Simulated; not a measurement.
# Ni3Sn4, a composed functional: a self-consistent calculation at fixed positions

Program: an electronic-structure code (development build), plane waves with its own PAW datasets. The cell is strained, with displaced atoms. It was generated, and needn't be a real material.

## Input

Lengths are in Å, energies in eV and positions fractional. Keys for the starting density, mixing and convergence are left out.

```yaml
crystal:
  lattice:
    - [-0.013387, 4.214464, -0.033276]
    - [6.221878, -2.127379, 0.006872]
    - [1.264521, 0.037206, -5.095193]
  atoms:
    - { symbol: Ni, position: [0.211448, 0.467491, 0.6546] }
    - { symbol: Ni, position: [0.782079, 0.541391, 0.344958] }
    - { symbol: Sn, position: [0.243434, 0.354035, 0.211144] }
    - { symbol: Sn, position: [0.770495, 0.627825, 0.790562] }
    - { symbol: Ni, position: [0.012224, 0.016999, 0.020744] }
    - { symbol: Sn, position: [0.379174, 0.870588, 0.308347] }
    - { symbol: Sn, position: [0.563162, 0.108054, 0.689778] }
kpoints:
  mp_grid: { grid: [5, 3, 4], shift: [0.5, 0.5, 0.0] }
magnetization:
  spin_polarized: false
scf:
  occupations: { method: fermi_dirac }
  lower_state_search: "off"
hamiltonian:
  pseudopotentials: { kind: paw }
  xc: { exchange: r2scan, correlation: pbe }
basis:
  ecutwfc: 500
```

## Result

- Free energy: -41686.9536 eV per cell, -5955.2791 eV per atom (its zero depends on the PAW datasets)
- Energy extrapolated to zero smearing: -41686.9031 eV per cell
- Valence electrons: 110
- k-points at the start of the run: 31
- Spin: not polarised

Electrons near each atom are the smooth valence density's integral over a sphere (radii in Å: Ni 1.38, Sn 1.40). The spheres may overlap, only waves up to 11 Å⁻¹ are summed, and the values aren't ionic charges.

| Atom | Electrons |
|---|---|
| Ni 1 | 17.79 |
| Ni 2 | 17.79 |
| Sn 3 | 12.37 |
| Sn 4 | 12.35 |
| Ni 5 | 17.65 |
| Sn 6 | 12.31 |
| Sn 7 | 12.23 |

Long-wave Fourier components of the smooth valence density, as its integral over the cell times exp(-iG·r), in electrons:

| h k l | d, Å | Re | Im |
|---|---|---|---|
| 0 1 0 | 6.030 | -13.9 | -0.59 |
| 0 0 1 | 5.093 | -4.80 | -2.23 |
| 0 1 1 | 4.460 | 27.3 | -4.76 |
| 1 -1 0 | 3.991 | 9.93 | -3.17 |
| 1 0 0 | 3.966 | 7.22 | -4.12 |
| 0 1 -1 | 3.495 | 19.1 | -0.31 |
| 1 0 1 | 3.284 | 13.4 | -2.39 |
| 1 -1 -1 | 3.245 | 31.8 | 4.59 |
| 1 -1 1 | 3.046 | 13.4 | -3.06 |
| 0 2 0 | 3.015 | 36.8 | -4.41 |
| 1 0 -1 | 2.994 | 17.3 | 1.92 |
| 0 2 1 | 2.924 | 17.9 | 0.31 |
| 1 -2 0 | 2.923 | -18.5 | 3.38 |
| 1 1 0 | 2.894 | -15.0 | -3.53 |

This state isn't known to be the ground state.
